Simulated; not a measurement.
# Rb4In2Na2O7, r2SCAN: a self-consistent calculation at fixed positions

Program: an electronic-structure code (development build), plane waves with its own PAW datasets. The cell is a crystal's, with a point defect. It was generated, and needn't be a real material.

## Input

Lengths are in Å, energies in eV and positions fractional. Keys for the starting density, mixing and convergence are left out.

```yaml
crystal:
  lattice:
    - [5.856834, -0.01614, -0.081243]
    - [-0.016343, 5.934461, 0.019841]
    - [-0.414562, 0.02719, 8.454506]
  atoms:
    - { symbol: Rb, position: [0.293139, 0.244605, 0.496628] }
    - { symbol: Rb, position: [0.701026, 0.754594, 0.49802] }
    - { symbol: Rb, position: [0.85422, 0.261743, 0.825111] }
    - { symbol: Rb, position: [0.12984, 0.749904, 0.183016] }
    - { symbol: In, position: [0.801235, 0.236762, 0.250573] }
    - { symbol: In, position: [0.220281, 0.743111, 0.756244] }
    - { symbol: Na, position: [0.351116, 0.243902, 0.031927] }
    - { symbol: Na, position: [0.646363, 0.754455, 0.965226] }
    - { symbol: O, position: [0.798387, 0.256182, 0.463814] }
    - { symbol: O, position: [0.189629, 0.755901, 0.535761] }
    - { symbol: O, position: [0.95645, 0.762202, 0.823952] }
    - { symbol: O, position: [0.635199, 0.010039, 0.188987] }
    - { symbol: O, position: [0.356654, 0.521326, 0.822837] }
    - { symbol: O, position: [0.372698, 0.964028, 0.823275] }
    - { symbol: O, position: [0.64234, 0.491825, 0.189224] }
kpoints:
  mp_grid: { grid: [3, 3, 2], shift: [0.5, 0.0, 0.0] }
magnetization:
  spin_polarized: false
scf:
  occupations: { method: fermi_dirac }
  lower_state_search: "off"
hamiltonian:
  pseudopotentials: { kind: paw }
  xc: r2scan
basis:
  ecutwfc: 500
```

## Result

- Free energy: -31282.5100 eV per cell, -2085.5007 eV per atom (its zero depends on the PAW datasets)
- Energy extrapolated to zero smearing: -31282.3556 eV per cell
- Valence electrons: 122
- k-points at the start of the run: 10
- Spin: not polarised

Electrons near each atom are the smooth valence density's integral over a sphere (radii in Å: Rb 1.40, In 1.40, Na 1.40, O 0.95). The spheres may overlap, only waves up to 11 Å⁻¹ are summed, and the values aren't ionic charges.

| Atom | Electrons |
|---|---|
| Rb 1 | 7.47 |
| Rb 2 | 7.47 |
| Rb 3 | 7.45 |
| Rb 4 | 7.45 |
| In 5 | 13.12 |
| In 6 | 14.70 |
| Na 7 | 8.29 |
| Na 8 | 8.46 |
| O 9 | 5.69 |
| O 10 | 5.65 |
| O 11 | 5.83 |
| O 12 | 5.78 |
| O 13 | 5.89 |
| O 14 | 5.83 |
| O 15 | 5.67 |

Long-wave Fourier components of the smooth valence density, as its integral over the cell times exp(-iG·r), in electrons:

| h k l | d, Å | Re | Im |
|---|---|---|---|
| 0 0 1 | 8.448 | 8.61 | 4.69 |
| 0 1 0 | 5.934 | 1.22 | 7.41 |
| 1 0 0 | 5.846 | -4.92 | 2.17 |
| 1 0 -1 | 4.955 | -34.0 | -3.09 |
| 0 1 1 | 4.870 | -21.6 | 2.06 |
| 0 1 -1 | 4.841 | 21.7 | 4.59 |
| 1 0 1 | 4.672 | 15.2 | 3.23 |
| 0 0 2 | 4.224 | -8.38 | 7.41 |
| 1 -1 0 | 4.175 | -14.9 | -2.91 |
| 1 1 0 | 4.154 | 13.7 | 4.28 |
| 1 -1 -1 | 3.819 | 6.15 | -1.15 |
| 1 1 -1 | 3.788 | -6.70 | 2.42 |
| 1 -1 1 | 3.672 | 6.65 | -1.60 |
| 1 1 1 | 3.670 | -7.58 | 1.79 |

This state isn't known to be the ground state.
